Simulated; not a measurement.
# AuOK3, r2SCAN: a self-consistent calculation at fixed positions

Program: an electronic-structure code (development build), plane waves with its own PAW datasets. The cell matches entry 1510209 of the Crystallography Open Database, at 0.968 times its volume per atom.

## Input

Lengths are in Å, energies in eV and positions fractional. Keys for the starting density, mixing and convergence are left out.

```yaml
crystal:
  lattice:
    - [5.18386028, 0.0, 0.0]
    - [0.0, 5.18386028, 0.0]
    - [0.0, 0.0, 5.18386028]
  atoms:
    - { symbol: Au, position: [0.0, 0.0, 0.0] }
    - { symbol: O, position: [0.5, 0.5, 0.5] }
    - { symbol: K, position: [0.5, 0.5, 0.0] }
    - { symbol: K, position: [0.0, 0.5, 0.5] }
    - { symbol: K, position: [0.5, 0.0, 0.5] }
kpoints:
  mp_grid: { grid: [4, 4, 4], shift: [0.0, 0.0, 0.0] }
magnetization:
  spin_polarized: false
scf:
  occupations: { method: cold, width: 0.0225 }
  lower_state_search: "off"
hamiltonian:
  pseudopotentials: { kind: paw }
  xc: r2scan
basis:
  ecutwfc: 500
```

## Result

- Free energy: -18361.0322 eV per cell, -3672.2064 eV per atom (its zero depends on the PAW datasets)
- Energy extrapolated to zero smearing: -18361.0322 eV per cell
- Valence electrons: 52
- k-points at the start of the run: 10
- Spin: not polarised

Electrons near each atom are the smooth valence density's integral over a sphere (radii in Å: Au 1.40, O 0.95, K 1.40). The spheres may overlap, only waves up to 11 Å⁻¹ are summed, and the values aren't ionic charges.

| Atom | Electrons |
|---|---|
| Au 1 | 17.79 |
| O 2 | 5.59 |
| K 3 | 7.89 |
| K 4 | 7.89 |
| K 5 | 7.89 |

Long-wave Fourier components of the smooth valence density, as its integral over the cell times exp(-iG·r), in electrons:

| h k l | d, Å | Re | Im |
|---|---|---|---|
| 0 0 1 | 5.184 | 3.11 | 0.00 |
| 0 1 0 | 5.184 | 3.11 | 0.00 |
| 1 0 0 | 5.184 | 3.11 | 0.00 |
| 0 1 1 | 3.666 | 13.2 | 0.00 |
| 0 1 -1 | 3.666 | 13.2 | 0.00 |
| 1 0 1 | 3.666 | 13.2 | 0.00 |
| 1 0 -1 | 3.666 | 13.2 | 0.00 |
| 1 1 0 | 3.666 | 13.2 | 0.00 |
| 1 -1 0 | 3.666 | 13.2 | 0.00 |
| 1 1 1 | 2.993 | 22.3 | 0.00 |
| 1 1 -1 | 2.993 | 22.3 | 0.00 |
| 1 -1 1 | 2.993 | 22.3 | 0.00 |
| 1 -1 -1 | 2.993 | 22.3 | 0.00 |
| 0 0 2 | 2.592 | 27.3 | 0.00 |

This state isn't known to be the ground state.
